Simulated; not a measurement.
# Cl2Tl2, PBEsol: a self-consistent calculation at fixed positions

Program: an electronic-structure code (development build), plane waves with its own PAW datasets. The cell is a known structure type with other elements put in, at an estimated volume. It was generated, and needn't be a real material.

## Input

Lengths are in Å, energies in eV and positions fractional. Keys for the starting density, mixing and convergence are left out.

```yaml
crystal:
  lattice:
    - [0.0, 3.855666, 3.855666]
    - [3.855666, 0.0, 3.855666]
    - [3.855666, 3.855666, 0.0]
  atoms:
    - { symbol: Cl, position: [0.125, 0.125, 0.125] }
    - { symbol: Cl, position: [0.875, 0.875, 0.875] }
    - { symbol: Tl, position: [0.375, 0.375, 0.375] }
    - { symbol: Tl, position: [0.625, 0.625, 0.625] }
kpoints:
  mp_grid: { grid: [4, 4, 4], shift: [0.0, 0.0, 0.0] }
magnetization:
  spin_polarized: false
scf:
  occupations: { method: fermi_dirac }
  lower_state_search: "off"
hamiltonian:
  pseudopotentials: { kind: paw }
  xc: pbesol
basis:
  ecutwfc: 420
```

## Result

- Free energy: -24715.4580 eV per cell, -6178.8645 eV per atom (its zero depends on the PAW datasets)
- Energy extrapolated to zero smearing: -24715.4580 eV per cell
- Valence electrons: 40
- k-points at the start of the run: 8
- Spin: not polarised

Electrons near each atom are the smooth valence density's integral over a sphere (radii in Å: Cl 1.28, Tl 1.40). The spheres may overlap, only waves up to 11 Å⁻¹ are summed, and the values aren't ionic charges.

| Atom | Electrons |
|---|---|
| Cl 1 | 6.10 |
| Cl 2 | 6.10 |
| Tl 3 | 11.11 |
| Tl 4 | 11.11 |

Long-wave Fourier components of the smooth valence density, as its integral over the cell times exp(-iG·r), in electrons:

| h k l | d, Å | Re | Im |
|---|---|---|---|
| 0 0 1 | 4.452 | -5.82 | 0.00 |
| 0 1 0 | 4.452 | -5.82 | 0.00 |
| 1 0 0 | 4.452 | -5.82 | 0.00 |
| 1 1 1 | 4.452 | 5.82 | 0.00 |
| 0 1 -1 | 2.726 | 18.4 | 0.00 |
| 1 0 -1 | 2.726 | 18.4 | 0.00 |
| 1 1 2 | 2.726 | -18.4 | 0.00 |
| 1 2 1 | 2.726 | -18.4 | 0.00 |
| 1 -1 0 | 2.726 | 18.4 | 0.00 |
| 2 1 1 | 2.726 | -18.4 | 0.00 |
| 0 1 2 | 2.325 | 4.06 | 0.00 |
| 0 2 1 | 2.325 | 4.06 | 0.00 |
| 1 0 2 | 2.325 | 4.06 | 0.00 |
| 1 1 -1 | 2.325 | -4.06 | 0.00 |

This state isn't known to be the ground state.
